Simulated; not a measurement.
# Hg3Ce, HSE06: a self-consistent calculation at fixed positions

Program: an electronic-structure code (development build), plane waves with its own PAW datasets. The cell is a known structure type with other elements put in, at an estimated volume. It was generated, and needn't be a real material.

## Input

Lengths are in Å, energies in eV and positions fractional. Keys for the starting density, mixing and convergence are left out.

```yaml
crystal:
  lattice:
    - [0.0, 4.173245, 4.173245]
    - [4.173245, 0.0, 4.173245]
    - [4.173245, 4.173245, 0.0]
  atoms:
    - { symbol: Hg, position: [0.25, 0.25, 0.25] }
    - { symbol: Hg, position: [0.75, 0.75, 0.75] }
    - { symbol: Hg, position: [0.5, 0.5, 0.5] }
    - { symbol: Ce, position: [0.0, 0.0, 0.0] }
kpoints:
  mp_grid: { grid: [2, 2, 2], shift: [0, 0, 0] }
magnetization:
  spin_polarized: false
scf:
  occupations: { method: fermi_dirac }
hamiltonian:
  pseudopotentials: { kind: paw }
  xc: hse06
basis:
  ecutwfc: 420
```

## Result

The hybrid ran on the mesh above. Its free energy and density were then corrected to a 4×4×4 mesh, by adding the change that a PBE run showed between the two meshes.

- Free energy: -48027.9500 eV per cell, -12006.9875 eV per atom (its zero depends on the PAW datasets)
- Valence electrons: 72
- Spin: not polarised

Electrons near each atom are the smooth valence density's integral over a sphere (radii in Å: Hg 1.40, Ce 1.40). The spheres may overlap, only waves up to 11 Å⁻¹ are summed, and the values aren't ionic charges.

| Atom | Electrons |
|---|---|
| Hg 1 | 18.49 |
| Hg 2 | 18.49 |
| Hg 3 | 18.44 |
| Ce 4 | 9.12 |

Long-wave Fourier components of the smooth valence density, as the integral over the cell of the density times exp(-iG·r), in electrons:

| h k l | d, Å | Re | Im |
|---|---|---|---|
| 0 0 1 | 4.819 | -8.79 | 0.00 |
| 0 1 0 | 4.819 | -8.79 | 0.00 |
| 1 0 0 | 4.819 | -8.79 | 0.00 |
| 1 1 1 | 4.819 | -8.79 | 0.00 |
| 0 1 1 | 4.173 | -8.64 | 0.00 |
| 1 0 1 | 4.173 | -8.68 | 0.00 |
| 1 1 0 | 4.173 | -8.68 | 0.00 |
| 0 1 -1 | 2.951 | 41.4 | 0.00 |
| 1 0 -1 | 2.951 | 41.5 | 0.00 |
| 1 1 2 | 2.951 | 41.5 | 0.00 |
| 1 2 1 | 2.951 | 41.5 | 0.00 |
| 1 -1 0 | 2.951 | 41.5 | 0.00 |
| 2 1 1 | 2.951 | 41.4 | 0.00 |
| 0 1 2 | 2.517 | -7.23 | 0.00 |

This state isn't known to be the ground state. Spin polarisation was switched off, and a magnetic state may lie much lower.
